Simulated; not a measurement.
# Ba3As2O8Sb, PBEsol: a self-consistent calculation at fixed positions

Program: an electronic-structure code (development build), plane waves with its own PAW datasets. The cell is a crystal's, with a point defect. It was generated, and needn't be a real material.

## Input

Lengths are in Å, energies in eV and positions fractional. Keys for the starting density, mixing and convergence are left out.

```yaml
crystal:
  lattice:
    - [3.057646, 5.241775, 0.027011]
    - [-3.026245, 5.223645, -0.01882]
    - [0.045592, -3.482685, 7.40864]
  atoms:
    - { symbol: Ba, position: [0.004132, 0.992259, 0.008004] }
    - { symbol: Ba, position: [0.200687, 0.205216, 0.622501] }
    - { symbol: Ba, position: [0.787972, 0.805302, 0.379776] }
    - { symbol: As, position: [0.406665, 0.413835, 0.221076] }
    - { symbol: As, position: [0.590065, 0.59177, 0.782593] }
    - { symbol: O, position: [0.28041, 0.754192, 0.30012] }
    - { symbol: O, position: [0.255359, 0.275649, 0.303989] }
    - { symbol: O, position: [0.765805, 0.277825, 0.306821] }
    - { symbol: O, position: [0.726823, 0.23911, 0.691696] }
    - { symbol: O, position: [0.233834, 0.724016, 0.697989] }
    - { symbol: O, position: [0.732692, 0.696994, 0.687557] }
    - { symbol: O, position: [0.323018, 0.344243, 0.990423] }
    - { symbol: O, position: [0.679377, 0.656168, 0.015054] }
    - { symbol: Sb, position: [0.508327, 0.381842, 0.533582] }
kpoints:
  mp_grid: { grid: [4, 4, 3], shift: [0.0, 0.0, 0.0] }
magnetization:
  spin_polarized: false
scf:
  occupations: { method: fermi_dirac, width: 0.0131 }
  lower_state_search: "off"
hamiltonian:
  pseudopotentials: { kind: paw }
  xc: pbesol
basis:
  ecutwfc: 420
```

## Result

- Free energy: -38100.3991 eV per cell, -2721.4571 eV per atom (its zero depends on the PAW datasets)
- Energy extrapolated to zero smearing: -38100.3982 eV per cell
- Valence electrons: 123
- k-points at the start of the run: 26
- Spin: not polarised

Electrons near each atom are the smooth valence density's integral over a sphere (radii in Å: Ba 1.40, As 1.40, O 0.95, Sb 1.40). The spheres may overlap, only waves up to 11 Å⁻¹ are summed, and the values aren't ionic charges.

| Atom | Electrons |
|---|---|
| Ba 1 | 7.31 |
| Ba 2 | 7.41 |
| Ba 3 | 7.38 |
| As 4 | 15.86 |
| As 5 | 16.59 |
| O 6 | 5.68 |
| O 7 | 5.68 |
| O 8 | 5.61 |
| O 9 | 6.09 |
| O 10 | 5.66 |
| O 11 | 5.67 |
| O 12 | 5.68 |
| O 13 | 5.66 |
| Sb 14 | 15.21 |

Long-wave Fourier components of the smooth valence density, as its integral over the cell times exp(-iG·r), in electrons:

| h k l | d, Å | Re | Im |
|---|---|---|---|
| 0 0 1 | 7.411 | -11.9 | 2.06 |
| 1 0 0 | 5.147 | -29.5 | 0.39 |
| 1 1 -1 | 5.092 | -24.9 | -8.94 |
| 0 1 0 | 5.092 | -29.8 | -7.70 |
| 0 1 -1 | 4.767 | 15.3 | 11.1 |
| 1 0 -1 | 4.739 | 21.4 | 1.14 |
| 1 1 0 | 4.737 | 20.7 | 6.17 |
| 1 0 1 | 3.852 | -8.32 | -3.62 |
| 1 1 -2 | 3.807 | -14.6 | 10.6 |
| 0 1 1 | 3.792 | -9.96 | 5.28 |
| 0 0 2 | 3.705 | -19.1 | -5.17 |
| 0 1 -2 | 3.413 | 19.1 | -9.08 |
| 1 1 1 | 3.391 | 14.1 | -3.98 |
| 1 0 -2 | 3.376 | 12.9 | -1.65 |

This state isn't known to be the ground state.
